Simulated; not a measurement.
# NdS, B3LYP: a self-consistent calculation at fixed positions

Program: an electronic-structure code (development build), plane waves with its own PAW datasets. The cell matches entry 1538737 of the Crystallography Open Database, at 1.002 times its volume per atom.

## Input

Lengths are in Å, energies in eV and positions fractional. Keys for the starting density, mixing and convergence are left out.

```yaml
crystal:
  lattice:
    - [0.0, 2.846663, 2.846663]
    - [2.846663, 0.0, 2.846663]
    - [2.846663, 2.846663, 0.0]
  atoms:
    - { symbol: Nd, position: [0.0, 0.0, 0.0], spin: 3.0 }
    - { symbol: S, position: [0.5, 0.5, 0.5] }
kpoints:
  mp_grid: { grid: [3, 3, 3], shift: [0, 0, 0] }
magnetization:
  spin_polarized: true
scf:
  occupations: { method: fermi_dirac }
hamiltonian:
  pseudopotentials: { kind: paw }
  xc: b3lyp
basis:
  ecutwfc: 420
```

## Result

The hybrid ran on the mesh above. Its free energy and density were then corrected to a 6×6×6 mesh, by adding the change that a BLYP run showed between the two meshes.

- Free energy: -8256.5889 eV per cell, -4128.2944 eV per atom (its zero depends on the PAW datasets)
- Valence electrons: 20
- Spin: collinear
- Total spin moment of the cell: about 3.5 μB

Electrons near each atom are the smooth valence density's integral over a sphere (radii in Å: Nd 1.40, S 1.32). The spheres may overlap, only waves up to 11 Å⁻¹ are summed, and the values aren't ionic charges. The spin moments are the program's own, from other spheres that don't overlap.

| Atom | Electrons | Spin moment, μB |
|---|---|---|
| Nd 1 | 11.55 | 3.23 |
| S 2 | 5.54 | 0.00 |

Long-wave Fourier components of the smooth valence density, as its integral over the cell times exp(-iG·r), in electrons:

| h k l | d, Å | Re | Im |
|---|---|---|---|
| 0 0 1 | 3.287 | 4.18 | 0.00 |
| 0 1 0 | 3.287 | 4.16 | 0.00 |
| 1 0 0 | 3.287 | 4.16 | 0.00 |
| 1 1 1 | 3.287 | 4.16 | 0.00 |
| 0 1 1 | 2.847 | 8.57 | 0.00 |
| 1 0 1 | 2.847 | 8.57 | 0.00 |
| 1 1 0 | 2.847 | 8.57 | 0.00 |
| 0 1 -1 | 2.013 | 4.05 | 0.00 |
| 1 0 -1 | 2.013 | 4.05 | 0.00 |
| 1 1 2 | 2.013 | 4.05 | 0.00 |
| 1 2 1 | 2.013 | 4.05 | 0.00 |
| 1 -1 0 | 2.013 | 4.05 | 0.00 |
| 2 1 1 | 2.013 | 4.05 | 0.00 |
| 1 1 -1 | 1.717 | 1.74 | 0.00 |

This state isn't known to be the ground state. A hybrid can settle in a wrong state on a partly filled d or f shell, so these values are doubtful.
